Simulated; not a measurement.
# Os, PBEsol: a self-consistent calculation at fixed positions

Program: an electronic-structure code (development build), plane waves with its own PAW datasets. The system is an isolated atom, molecule or cluster in a periodic box.

## Input

Lengths are in Å, energies in eV and positions fractional. Keys for the starting density, mixing and convergence are left out.

```yaml
crystal:
  lattice:
    - [10.475765, 0.0, 0.0]
    - [0.0, 11.005859, 0.0]
    - [0.0, 0.0, 10.776296]
  atoms:
    - { symbol: Os, position: [0.769841, 0.502368, 0.386585] }
kpoints:
  mp_grid: { grid: [1, 1, 1], shift: [0.0, 0.0, 0.0] }
magnetization:
  spin_polarized: false
scf:
  occupations: { method: cold, width: 0.0416 }
  lower_state_search: "off"
hamiltonian:
  pseudopotentials: { kind: paw }
  xc: pbesol
basis:
  ecutwfc: 420
```

## Result

- Free energy: -11239.1407 eV per cell, -11239.1407 eV per atom (its zero depends on the PAW datasets)
- Energy extrapolated to zero smearing: -11239.1219 eV per cell
- Valence electrons: 16
- k-points at the start of the run: 1
- Spin: not polarised

Electrons near each atom are the smooth valence density's integral over a sphere (radii in Å: Os 1.40). The spheres may overlap, only waves up to 11 Å⁻¹ are summed, and the values aren't ionic charges.

| Atom | Electrons |
|---|---|
| Os 1 | 14.03 |

Long-wave Fourier components of the smooth valence density, as its integral over the cell times exp(-iG·r), in electrons:

| h k l | d, Å | Re | Im |
|---|---|---|---|
| 0 1 0 | 11.006 | -15.2 | 0.23 |
| 0 0 1 | 10.776 | -11.5 | -9.92 |
| 1 0 0 | 10.476 | 1.88 | 15.0 |
| 0 1 1 | 7.700 | 11.1 | 9.28 |
| 0 1 -1 | 7.700 | 10.8 | -9.60 |
| 1 1 0 | 7.588 | -2.00 | -14.3 |
| 1 -1 0 | 7.588 | -1.58 | -14.3 |
| 1 0 1 | 7.511 | 7.97 | -12.0 |
| 1 0 -1 | 7.511 | -10.7 | -9.62 |
| 1 1 1 | 6.204 | -7.43 | 11.5 |
| 1 1 -1 | 6.204 | 10.3 | 9.02 |
| 1 -1 1 | 6.204 | -7.77 | 11.3 |
| 1 -1 -1 | 6.204 | 10.0 | 9.32 |
| 0 2 0 | 5.503 | 13.2 | -0.39 |

This state isn't known to be the ground state.
